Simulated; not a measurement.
# Tl2Al2F8, PBE: a self-consistent calculation at fixed positions

Program: an electronic-structure code (development build), plane waves with its own PAW datasets. The cell is strained, with displaced atoms. It was generated, and needn't be a real material.

## Input

Lengths are in Å, energies in eV and positions fractional. Keys for the starting density, mixing and convergence are left out.

```yaml
crystal:
  lattice:
    - [6.992989, 0.001912, -0.072691]
    - [0.000956, 3.513563, 0.004015]
    - [-0.063953, 0.007064, 6.294163]
  atoms:
    - { symbol: Tl, position: [0.267231, 0.475389, 0.524738] }
    - { symbol: Tl, position: [0.74117, 0.452171, 0.517346] }
    - { symbol: Al, position: [0.997509, 0.998739, 0.959869] }
    - { symbol: Al, position: [0.484104, 0.016039, 0.996259] }
    - { symbol: F, position: [0.274155, 0.01339, 0.983986] }
    - { symbol: F, position: [0.757298, 0.981855, 0.98626] }
    - { symbol: F, position: [0.025505, 0.499229, 0.009085] }
    - { symbol: F, position: [0.497113, 0.512359, 0.985146] }
    - { symbol: F, position: [0.976997, 0.043041, 0.275265] }
    - { symbol: F, position: [0.496418, 0.022228, 0.288349] }
    - { symbol: F, position: [0.038854, 0.017095, 0.72453] }
    - { symbol: F, position: [0.477834, 0.019576, 0.721288] }
kpoints:
  mp_grid: { grid: [3, 5, 3], shift: [0.5, 0.0, 0.0] }
magnetization:
  spin_polarized: false
scf:
  occupations: { method: fermi_dirac }
  lower_state_search: "off"
hamiltonian:
  pseudopotentials: { kind: paw }
  xc: pbe
basis:
  ecutwfc: 420
```

## Result

- Free energy: -30439.8362 eV per cell, -2536.6530 eV per atom (its zero depends on the PAW datasets)
- Energy extrapolated to zero smearing: -30439.8362 eV per cell
- Valence electrons: 88
- k-points at the start of the run: 23
- Spin: not polarised

Electrons near each atom are the smooth valence density's integral over a sphere (radii in Å: Tl 1.40, Al 1.40, F 0.96). The spheres may overlap, only waves up to 11 Å⁻¹ are summed, and the values aren't ionic charges.

| Atom | Electrons |
|---|---|
| Tl 1 | 11.18 |
| Tl 2 | 11.13 |
| Al 3 | 5.97 |
| Al 4 | 6.71 |
| F 5 | 6.96 |
| F 6 | 6.84 |
| F 7 | 6.84 |
| F 8 | 6.87 |
| F 9 | 6.70 |
| F 10 | 6.74 |
| F 11 | 6.87 |
| F 12 | 6.81 |

Long-wave Fourier components of the smooth valence density, as its integral over the cell times exp(-iG·r), in electrons:

| h k l | d, Å | Re | Im |
|---|---|---|---|
| 1 0 0 | 6.992 | -2.80 | -3.03 |
| 0 0 1 | 6.293 | 3.70 | 4.85 |
| 1 0 -1 | 4.726 | -2.19 | 0.23 |
| 1 0 1 | 4.630 | 5.05 | -2.16 |
| 0 1 0 | 3.514 | 9.16 | -6.77 |
| 2 0 0 | 3.496 | 8.16 | 2.53 |
| 0 0 2 | 3.147 | 16.1 | -0.36 |
| 1 1 0 | 3.140 | 0.19 | -0.96 |
| 1 -1 0 | 3.139 | 0.45 | 0.39 |
| 2 0 -1 | 3.083 | 8.41 | 3.01 |
| 0 1 1 | 3.071 | 9.85 | 3.63 |
| 0 1 -1 | 3.065 | 11.1 | 4.87 |
| 2 0 1 | 3.030 | 13.0 | -3.12 |
| 1 0 -2 | 2.892 | -0.66 | 2.35 |

This state isn't known to be the ground state.
